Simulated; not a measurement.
# Dy4In2Ge4, revPBE: a self-consistent calculation at fixed positions

Program: an electronic-structure code (development build), plane waves with its own PAW datasets. The cell is a slab in vacuum. It was generated, and needn't be a real material.

## Input

Lengths are in Å, energies in eV and positions fractional. Keys for the starting density, mixing and convergence are left out.

```yaml
crystal:
  lattice:
    - [4.203829, 0.0, 0.0]
    - [0.023258, 7.390382, 0.0]
    - [0.0, 0.0, 17.918969]
  atoms:
    - { symbol: Dy, position: [0.492611, 0.191507, 0.101849] }
    - { symbol: Dy, position: [0.52913, 0.365187, 0.300564] }
    - { symbol: Dy, position: [0.506459, 0.866961, 0.35819] }
    - { symbol: Dy, position: [0.519554, 0.685508, 0.158936] }
    - { symbol: In, position: [0.004614, 0.02981, 0.219675] }
    - { symbol: In, position: [0.994965, 0.485876, 0.029634] }
    - { symbol: Ge, position: [0.031032, 0.423781, 0.183496] }
    - { symbol: Ge, position: [0.018681, 0.167441, 0.378254] }
    - { symbol: Ge, position: [0.023653, 0.677325, 0.279109] }
    - { symbol: Ge, position: [0.048449, 0.889107, 0.080864] }
kpoints:
  mp_grid: { grid: [4, 3, 1], shift: [0.5, 0.5, 0.0] }
magnetization:
  spin_polarized: false
scf:
  occupations: { method: fermi_dirac }
  lower_state_search: "off"
hamiltonian:
  pseudopotentials: { kind: paw }
  xc: revpbe
basis:
  ecutwfc: 420
```

## Result

- Free energy: -70846.2341 eV per cell, -7084.6234 eV per atom (its zero depends on the PAW datasets)
- Energy extrapolated to zero smearing: -70844.6827 eV per cell
- Valence electrons: 162
- k-points at the start of the run: 6
- Spin: not polarised

Electrons near each atom are the smooth valence density's integral over a sphere (radii in Å: Dy 1.40, In 1.40, Ge 1.40). The spheres may overlap, only waves up to 11 Å⁻¹ are summed, and the values aren't ionic charges.

| Atom | Electrons |
|---|---|
| Dy 1 | 17.88 |
| Dy 2 | 17.91 |
| Dy 3 | 17.87 |
| Dy 4 | 17.96 |
| In 5 | 11.51 |
| In 6 | 11.37 |
| Ge 7 | 13.14 |
| Ge 8 | 12.79 |
| Ge 9 | 13.08 |
| Ge 10 | 12.86 |

Long-wave Fourier components of the smooth valence density, as its integral over the cell times exp(-iG·r), in electrons:

| h k l | d, Å | Re | Im |
|---|---|---|---|
| 0 0 1 | 17.919 | 28.1 | -120 |
| 0 0 2 | 8.960 | -35.3 | -17.6 |
| 0 1 0 | 7.390 | -1.44 | -0.98 |
| 0 1 1 | 6.832 | -9.85 | 2.80 |
| 0 1 -1 | 6.832 | -12.6 | -0.87 |
| 0 0 3 | 5.973 | 13.5 | -20.3 |
| 0 1 2 | 5.701 | 11.6 | 3.66 |
| 0 1 -2 | 5.701 | 6.47 | -14.4 |
| 0 1 3 | 4.646 | -3.14 | -27.0 |
| 0 1 -3 | 4.646 | 8.99 | 19.0 |
| 0 0 4 | 4.480 | -28.3 | -24.0 |
| 1 0 0 | 4.204 | 2.84 | -4.05 |
| 1 0 1 | 4.093 | 6.31 | -0.55 |
| 1 0 -1 | 4.093 | 10.7 | -5.73 |

This state isn't known to be the ground state.
